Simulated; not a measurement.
# Ni4F8, r2SCAN +U: a self-consistent calculation at fixed positions

Program: an electronic-structure code (development build), plane waves with its own PAW datasets. The cell matches entry 2100985 of the Crystallography Open Database, at 1.042 times its volume per atom.

## Input

Lengths are in Å, energies in eV and positions fractional. Keys for the starting density, mixing and convergence are left out.

```yaml
crystal:
  lattice:
    - [4.71418099, 4.71418099, 0.0]
    - [0.0, 4.71418099, 3.12636267]
    - [4.71418099, 0.0, 3.12636267]
  atoms:
    - { symbol: Ni, position: [0.0, 0.0, 0.0] }
    - { symbol: Ni, position: [0.5, 0.5, 0.5] }
    - { symbol: Ni, position: [0.25, 0.25, 0.25] }
    - { symbol: Ni, position: [0.75, 0.75, 0.75] }
    - { symbol: F, position: [0.30356, 0.0, 0.0] }
    - { symbol: F, position: [0.80356, 0.5, 0.5] }
    - { symbol: F, position: [0.25, 0.55356, 0.94644] }
    - { symbol: F, position: [0.75, 0.05356, 0.44644] }
    - { symbol: F, position: [0.19644, 0.5, 0.5] }
    - { symbol: F, position: [0.69644, 0.0, 0.0] }
    - { symbol: F, position: [0.25, 0.94644, 0.55356] }
    - { symbol: F, position: [0.75, 0.44644, 0.05356] }
kpoints:
  mp_grid: { grid: [4, 4, 4], shift: [0.0, 0.0, 0.0] }
magnetization:
  spin_polarized: true
scf:
  occupations: { method: gaussian, width: 0.0234 }
hamiltonian:
  pseudopotentials: { kind: paw }
  xc: r2scan
  hubbard:
    projectors: all-electron-ortho-atomic
    sites: [{ species: Ni, l: d, u_eff: 4.48 }]
basis:
  ecutwfc: 500
```

## Result

- Free energy: -29861.2460 eV per cell, -2488.4372 eV per atom (its zero depends on the PAW datasets)
- Energy extrapolated to zero smearing: -29861.2460 eV per cell
- Valence electrons: 128
- k-points at the start of the run: 36 (the crystal's symmetry wasn't imposed)
- Spin: collinear
- Total spin moment of the cell: about 0.0 μB

Electrons near each atom are the smooth valence density's integral over a sphere (radii in Å: Ni 1.38, F 0.96). The spheres may overlap, only waves up to 11 Å⁻¹ are summed, and the values aren't ionic charges. The spin moments are the program's own, from other spheres that don't overlap.

| Atom | Electrons | Spin moment, μB |
|---|---|---|
| Ni 1 | 17.40 | -1.78 |
| Ni 2 | 17.40 | -1.78 |
| Ni 3 | 17.40 | 1.78 |
| Ni 4 | 17.40 | 1.78 |
| F 5 | 6.78 | 0.02 |
| F 6 | 6.78 | 0.02 |
| F 7 | 6.78 | -0.02 |
| F 8 | 6.78 | -0.02 |
| F 9 | 6.78 | 0.02 |
| F 10 | 6.78 | 0.02 |
| F 11 | 6.78 | -0.02 |
| F 12 | 6.78 | -0.02 |

Long-wave Fourier components of the smooth valence density, as its integral over the cell times exp(-iG·r), in electrons:

| h k l | d, Å | Re | Im |
|---|---|---|---|
| 0 1 -1 | 3.333 | 60.7 | 0.00 |
| 2 1 1 | 3.333 | 60.7 | 0.00 |
| 1 0 -1 | 2.606 | 36.6 | 0.00 |
| 1 1 2 | 2.606 | 36.6 | 0.00 |
| 1 2 1 | 2.606 | 36.6 | 0.00 |
| 1 -1 0 | 2.606 | 36.6 | 0.00 |
| 2 0 2 | 2.357 | 18.0 | 0.00 |
| 2 2 0 | 2.357 | 18.0 | 0.00 |
| 0 0 2 | 2.280 | 32.4 | 0.00 |
| 0 2 0 | 2.280 | 32.4 | 0.00 |
| 2 0 0 | 2.280 | -32.4 | 0.00 |
| 2 2 2 | 2.280 | -32.4 | 0.00 |
| 1 2 -1 | 2.108 | -19.9 | 0.00 |
| 1 -1 2 | 2.108 | -19.9 | 0.00 |

This state isn't known to be the ground state.
